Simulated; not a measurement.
# C2Br2O4Hg2, a composed functional: a self-consistent calculation at fixed positions

Program: an electronic-structure code (development build), plane waves with its own PAW datasets. The cell is a known structure type with other elements put in, then strained and with its atoms displaced. It was generated, and needn't be a real material.

## Input

Lengths are in Å, energies in eV and positions fractional. Keys for the starting density, mixing and convergence are left out.

```yaml
crystal:
  lattice:
    - [2.981275, 2.963123, -0.024367]
    - [2.958227, -2.939802, 0.010431]
    - [0.880887, 0.058975, -9.327661]
  atoms:
    - { symbol: C, position: [0.631795, 0.33541, 0.502584] }
    - { symbol: C, position: [0.376479, 0.648799, 0.496299] }
    - { symbol: Br, position: [0.28216, 0.240824, 0.883552] }
    - { symbol: Br, position: [0.729944, 0.691924, 0.124032] }
    - { symbol: O, position: [0.78723, 0.32813, 0.614932] }
    - { symbol: O, position: [0.674329, 0.232234, 0.379027] }
    - { symbol: O, position: [0.221432, 0.659335, 0.385925] }
    - { symbol: O, position: [0.351451, 0.779621, 0.617189] }
    - { symbol: Hg, position: [0.789475, 0.763518, 0.77769] }
    - { symbol: Hg, position: [0.220552, 0.212442, 0.212567] }
kpoints:
  mp_grid: { grid: [4, 4, 2], shift: [0.5, 0.0, 0.0] }
magnetization:
  spin_polarized: false
scf:
  occupations: { method: methfessel_paxton, width: 0.1377 }
  lower_state_search: "off"
hamiltonian:
  pseudopotentials: { kind: paw }
  xc: { exchange: r2scan, correlation: pbesol }
basis:
  ecutwfc: 500
```

## Result

- Free energy: -36062.6860 eV per cell, -3606.2686 eV per atom (its zero depends on the PAW datasets)
- Energy extrapolated to zero smearing: -36062.6864 eV per cell
- Valence electrons: 86
- k-points at the start of the run: 16
- Spin: not polarised

Electrons near each atom are the smooth valence density's integral over a sphere (radii in Å: C 1.06, Br 1.40, O 0.95, Hg 1.40). The spheres may overlap, only waves up to 11 Å⁻¹ are summed, and the values aren't ionic charges.

| Atom | Electrons |
|---|---|
| C 1 | 5.33 |
| C 2 | 5.30 |
| Br 3 | 6.03 |
| Br 4 | 6.04 |
| O 5 | 5.93 |
| O 6 | 5.95 |
| O 7 | 5.94 |
| O 8 | 5.92 |
| Hg 9 | 18.20 |
| Hg 10 | 18.20 |

Long-wave Fourier components of the smooth valence density, as its integral over the cell times exp(-iG·r), in electrons:

| h k l | d, Å | Re | Im |
|---|---|---|---|
| 0 0 1 | 9.325 | -7.80 | -0.09 |
| 0 0 2 | 4.662 | -20.7 | -1.78 |
| 1 0 0 | 4.191 | -2.05 | 0.33 |
| 0 1 0 | 4.163 | -3.23 | -0.34 |
| 1 0 1 | 3.937 | -17.2 | -0.77 |
| 0 1 1 | 3.889 | -18.1 | -1.31 |
| 0 1 -1 | 3.720 | 29.2 | -0.38 |
| 1 0 -1 | 3.718 | 29.0 | -1.72 |
| 1 0 2 | 3.243 | -11.1 | -0.78 |
| 0 1 2 | 3.201 | -9.83 | -1.48 |
| 0 0 3 | 3.108 | -12.0 | -0.96 |
| 0 1 -2 | 3.018 | -3.17 | -0.64 |
| 1 0 -2 | 3.005 | -5.06 | -0.99 |
| 1 1 0 | 2.956 | -10.8 | -2.53 |

This state isn't known to be the ground state.
